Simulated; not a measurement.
# NiNaO2, a composed functional: a self-consistent calculation at fixed positions

Program: an electronic-structure code (development build), plane waves with its own PAW datasets. The cell is a known structure type with other elements put in, then strained and with its atoms displaced. It was generated, and needn't be a real material.

## Input

Lengths are in Å, energies in eV and positions fractional. Keys for the starting density, mixing and convergence are left out.

```yaml
crystal:
  lattice:
    - [1.511029, 2.583542, -0.006409]
    - [-1.497104, 2.575502, -0.034137]
    - [0.045862, -1.762315, 5.500192]
  atoms:
    - { symbol: Ni, position: [0.494921, 0.496796, 0.486114], spin: 2.0 }
    - { symbol: Na, position: [0.985619, 0.021503, 0.997722] }
    - { symbol: O, position: [0.27187, 0.206162, 0.686855] }
    - { symbol: O, position: [0.791613, 0.772738, 0.293177] }
kpoints:
  mp_grid: { grid: [7, 7, 4], shift: [0, 0, 0] }
magnetization:
  spin_polarized: true
scf:
  occupations: { method: gaussian, width: 0.0399 }
hamiltonian:
  pseudopotentials: { kind: paw }
  xc: { exchange: pbesol, correlation: pbesol, exx: { coeff: 0.175 } }
basis:
  ecutwfc: 420
```

## Result

- Free energy: -8412.5422 eV per cell, -2103.1355 eV per atom (its zero depends on the PAW datasets)
- Energy extrapolated to zero smearing: -8412.5422 eV per cell
- Valence electrons: 39
- k-points at the start of the run: 99
- Spin: collinear
- Total spin moment of the cell: about 1.0 μB

Electrons near each atom are the smooth valence density's integral over a sphere (radii in Å: Ni 1.38, Na 1.40, O 0.95). The spheres may overlap, only waves up to 11 Å⁻¹ are summed, and the values aren't ionic charges. The spin moments are the program's own, from other spheres that don't overlap.

| Atom | Electrons | Spin moment, μB |
|---|---|---|
| Ni 1 | 17.88 | 0.88 |
| Na 2 | 8.48 | 0.00 |
| O 3 | 5.60 | 0.04 |
| O 4 | 5.63 | 0.06 |

Long-wave Fourier components of the smooth valence density, as its integral over the cell times exp(-iG·r), in electrons:

| h k l | d, Å | Re | Im |
|---|---|---|---|
| 0 0 1 | 5.486 | -11.8 | -1.52 |
| 0 0 2 | 2.743 | 12.4 | 1.57 |
| 1 0 0 | 2.576 | -5.69 | 0.10 |
| 1 1 -1 | 2.554 | -5.64 | -0.03 |
| 0 1 0 | 2.551 | -4.55 | -0.97 |
| 0 1 -1 | 2.489 | 10.5 | -1.76 |
| 1 0 -1 | 2.478 | 11.0 | 1.73 |
| 1 1 0 | 2.450 | 10.8 | 1.33 |
| 1 0 1 | 2.209 | 23.0 | 1.09 |
| 1 1 -2 | 2.201 | 22.8 | -3.38 |
| 0 1 1 | 2.170 | 22.4 | 1.26 |
| 0 1 -2 | 2.060 | -2.49 | 0.59 |
| 1 0 -2 | 2.034 | -1.84 | 0.72 |
| 1 1 1 | 2.015 | -1.67 | -1.87 |

This state isn't known to be the ground state.
